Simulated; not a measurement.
# Tl3Y3Mg3, r2SCAN: a self-consistent calculation at fixed positions

Program: an electronic-structure code (development build), plane waves with its own PAW datasets. The cell matches entry 7222790 of the Crystallography Open Database, at 1.044 times its volume per atom.

## Input

Lengths are in Å, energies in eV and positions fractional. Keys for the starting density, mixing and convergence are left out.

```yaml
crystal:
  lattice:
    - [3.806248, 6.592614, 0.0]
    - [-3.806248, 6.592614, 0.0]
    - [0.0, 0.0, 4.664365]
  atoms:
    - { symbol: Tl, position: [0.3333, 0.3334, 0.5] }
    - { symbol: Tl, position: [0.6667, 0.6666, 0.5] }
    - { symbol: "Y", position: [0.5712, 0.4288, 0.0] }
    - { symbol: "Y", position: [0.4288, 0.0, 0.0] }
    - { symbol: "Y", position: [0.0, 0.5712, 0.0] }
    - { symbol: Tl, position: [0.0, 0.0, 0.0] }
    - { symbol: Mg, position: [0.2442, 0.7558, 0.5] }
    - { symbol: Mg, position: [0.7558, 0.0, 0.5] }
    - { symbol: Mg, position: [0.0, 0.2442, 0.5] }
kpoints:
  mp_grid: { grid: [3, 3, 4], shift: [0.0, 0.0, 0.0] }
magnetization:
  spin_polarized: false
scf:
  occupations: { method: fermi_dirac, width: 0.0407 }
  lower_state_search: "off"
hamiltonian:
  pseudopotentials: { kind: paw }
  xc: r2scan
basis:
  ecutwfc: 500
```

## Result

- Free energy: -51738.2014 eV per cell, -5748.6890 eV per atom (its zero depends on the PAW datasets)
- Energy extrapolated to zero smearing: -51738.1960 eV per cell
- Valence electrons: 102
- k-points at the start of the run: 12
- Spin: not polarised

Electrons near each atom are the smooth valence density's integral over a sphere (radii in Å: Tl 1.40, Y 1.40, Mg 1.40). The spheres may overlap, only waves up to 11 Å⁻¹ are summed, and the values aren't ionic charges.

| Atom | Electrons |
|---|---|
| Tl 1 | 11.53 |
| Tl 2 | 11.53 |
| Y 3 | 8.73 |
| Y 4 | 8.73 |
| Y 5 | 8.73 |
| Tl 6 | 11.48 |
| Mg 7 | 8.91 |
| Mg 8 | 8.91 |
| Mg 9 | 8.91 |

Long-wave Fourier components of the smooth valence density, as its integral over the cell times exp(-iG·r), in electrons:

| h k l | d, Å | Re | Im |
|---|---|---|---|
| 0 1 0 | 6.593 | 2.37 | 0.00 |
| 1 0 0 | 6.593 | 2.38 | 0.00 |
| 1 1 0 | 6.593 | 2.38 | 0.00 |
| 0 0 1 | 4.664 | -12.1 | 0.00 |
| 0 1 1 | 3.808 | 3.71 | 0.00 |
| 0 1 -1 | 3.808 | 3.71 | 0.00 |
| 1 0 1 | 3.808 | 3.70 | 0.00 |
| 1 0 -1 | 3.808 | 3.70 | 0.00 |
| 1 1 1 | 3.808 | 3.70 | 0.00 |
| 1 1 -1 | 3.808 | 3.70 | 0.00 |
| 1 2 0 | 3.806 | 11.2 | 4.27 |
| 1 -1 0 | 3.806 | 11.2 | 4.27 |
| 2 1 0 | 3.806 | 11.2 | -4.27 |
| 0 2 0 | 3.296 | 5.46 | 0.00 |

This state isn't known to be the ground state.
